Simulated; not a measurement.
# Zn2CuAs2O8, r2SCAN: a self-consistent calculation at fixed positions

Program: an electronic-structure code (development build), plane waves with its own PAW datasets. The cell is a slab in vacuum. It was generated, and needn't be a real material.

## Input

Lengths are in Å, energies in eV and positions fractional. Keys for the starting density, mixing and convergence are left out.

```yaml
crystal:
  lattice:
    - [5.025307, 0.0, 0.0]
    - [-2.006799, -4.836952, 0.0]
    - [0.0, 0.0, 22.66330818]
  atoms:
    - { symbol: Zn, position: [0.121831, 0.266529, 0.62494443] }
    - { symbol: Zn, position: [0.701342, 0.969521, 0.52064203] }
    - { symbol: Cu, position: [0.478613, 0.372814, 0.4391418] }
    - { symbol: As, position: [0.858902, 0.113003, 0.37505557] }
    - { symbol: As, position: [0.089934, 0.63779, 0.49683312] }
    - { symbol: O, position: [0.157302, 0.06392, 0.39298245] }
    - { symbol: O, position: [0.771675, 0.676541, 0.4809518] }
    - { symbol: O, position: [0.799794, 0.918882, 0.60703061] }
    - { symbol: O, position: [0.030088, 0.345751, 0.54243269] }
    - { symbol: O, position: [0.541235, 0.286392, 0.61859226] }
    - { symbol: O, position: [0.290568, 0.952585, 0.52942917] }
    - { symbol: O, position: [0.717249, 0.141042, 0.44687648] }
    - { symbol: O, position: [0.230981, 0.591557, 0.42992489] }
kpoints:
  mp_grid: { grid: [4, 4, 1], shift: [0.5, 0.0, 0.0] }
magnetization:
  spin_polarized: false
scf:
  occupations: { method: fermi_dirac }
  lower_state_search: "off"
hamiltonian:
  pseudopotentials: { kind: paw }
  xc: r2scan
efield:
  axis: 3
  dipole_correction: true
  amplitude: -0.01
basis:
  ecutwfc: 500
```

## Result

- Free energy: -27547.2306 eV per cell, -2119.0177 eV per atom (its zero depends on the PAW datasets)
- Energy extrapolated to zero smearing: -27547.0734 eV per cell
- Valence electrons: 121
- k-points at the start of the run: 8
- Spin: not polarised

Electrons near each atom are the smooth valence density's integral over a sphere (radii in Å: Zn 1.40, Cu 1.40, As 1.40, O 0.95). The spheres may overlap, only waves up to 11 Å⁻¹ are summed, and the values aren't ionic charges.

| Atom | Electrons |
|---|---|
| Zn 1 | 11.19 |
| Zn 2 | 11.88 |
| Cu 3 | 18.64 |
| As 4 | 14.86 |
| As 5 | 16.14 |
| O 6 | 5.73 |
| O 7 | 5.82 |
| O 8 | 5.42 |
| O 9 | 5.75 |
| O 10 | 5.27 |
| O 11 | 5.69 |
| O 12 | 5.76 |
| O 13 | 5.73 |

Long-wave Fourier components of the smooth valence density, as its integral over the cell times exp(-iG·r), in electrons:

| h k l | d, Å | Re | Im |
|---|---|---|---|
| 0 0 1 | 22.663 | -105 | -6.33 |
| 0 0 2 | 11.332 | 66.8 | 11.8 |
| 0 0 3 | 7.554 | -24.1 | -15.6 |
| 0 0 4 | 5.666 | -4.40 | 16.9 |
| 0 1 0 | 4.837 | 5.86 | -22.8 |
| 0 1 1 | 4.730 | -3.85 | 14.0 |
| 0 1 -1 | 4.730 | -1.32 | 16.5 |
| 1 0 0 | 4.642 | 9.03 | 4.37 |
| 1 0 1 | 4.547 | -2.61 | -1.55 |
| 1 0 -1 | 4.547 | -9.62 | -5.34 |
| 0 0 5 | 4.533 | 11.0 | -15.3 |
| 0 1 2 | 4.449 | -1.68 | 1.48 |
| 0 1 -2 | 4.449 | -8.29 | 4.30 |
| 1 0 2 | 4.295 | -4.22 | -3.95 |

This state isn't known to be the ground state.
